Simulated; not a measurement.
# BiAgCs2Te6, r2SCAN0: a self-consistent calculation at fixed positions

Program: an electronic-structure code (development build), plane waves with its own PAW datasets. The cell is a known structure type with other elements put in, at an estimated volume. It was generated, and needn't be a real material.

## Input

Lengths are in Å, energies in eV and positions fractional. Keys for the starting density, mixing and convergence are left out.

```yaml
crystal:
  lattice:
    - [0.0, 5.76374, 5.76374]
    - [5.76374, 0.0, 5.76374]
    - [5.76374, 5.76374, 0.0]
  atoms:
    - { symbol: Bi, position: [0.0, 0.0, 0.0] }
    - { symbol: Ag, position: [0.5, 0.5, 0.5] }
    - { symbol: Cs, position: [0.25, 0.25, 0.25] }
    - { symbol: Cs, position: [0.75, 0.75, 0.75] }
    - { symbol: Te, position: [0.25055, 0.74945, 0.25055] }
    - { symbol: Te, position: [0.25055, 0.74945, 0.74945] }
    - { symbol: Te, position: [0.74945, 0.25055, 0.74945] }
    - { symbol: Te, position: [0.74945, 0.25055, 0.25055] }
    - { symbol: Te, position: [0.25055, 0.25055, 0.74945] }
    - { symbol: Te, position: [0.74945, 0.74945, 0.25055] }
kpoints:
  mp_grid: { grid: [2, 2, 2], shift: [0, 0, 0] }
magnetization:
  spin_polarized: false
scf:
  occupations: { method: fermi_dirac }
hamiltonian:
  pseudopotentials: { kind: paw }
  xc: r2scan0
basis:
  ecutwfc: 500
```

## Result

The hybrid ran on the mesh above. Its free energy and density were then corrected to a 3×3×3 mesh, by adding the change that an r2SCAN run showed between the two meshes.

- Free energy: -73353.8789 eV per cell, -7335.3879 eV per atom (its zero depends on the PAW datasets)
- Valence electrons: 148
- k-points at the start of the run: 3
- Spin: not polarised

Electrons near each atom are the smooth valence density's integral over a sphere (radii in Å: Bi 1.40, Ag 1.40, Cs 1.40, Te 1.40). The spheres may overlap, only waves up to 11 Å⁻¹ are summed, and the values aren't ionic charges.

| Atom | Electrons |
|---|---|
| Bi 1 | 12.86 |
| Ag 2 | 18.03 |
| Cs 3 | 6.69 |
| Cs 4 | 6.69 |
| Te 5 | 14.01 |
| Te 6 | 14.01 |
| Te 7 | 14.01 |
| Te 8 | 14.01 |
| Te 9 | 14.01 |
| Te 10 | 14.01 |

Long-wave Fourier components of the smooth valence density, as its integral over the cell times exp(-iG·r), in electrons:

| h k l | d, Å | Re | Im |
|---|---|---|---|
| 0 0 1 | 6.655 | -4.79 | 0.00 |
| 0 1 0 | 6.655 | -4.79 | 0.00 |
| 1 0 0 | 6.655 | -4.79 | 0.00 |
| 1 1 1 | 6.655 | -4.79 | 0.00 |
| 0 1 1 | 5.764 | 43.1 | 0.00 |
| 1 0 1 | 5.764 | 43.1 | 0.00 |
| 1 1 0 | 5.764 | 43.1 | 0.00 |
| 0 1 -1 | 4.076 | 11.1 | 0.00 |
| 1 0 -1 | 4.076 | 11.1 | 0.00 |
| 1 1 2 | 4.076 | 11.1 | 0.00 |
| 1 2 1 | 4.076 | 11.1 | 0.00 |
| 1 -1 0 | 4.076 | 11.1 | 0.00 |
| 2 1 1 | 4.076 | 11.1 | 0.00 |
| 0 1 2 | 3.476 | -4.77 | 0.00 |

This state isn't known to be the ground state.
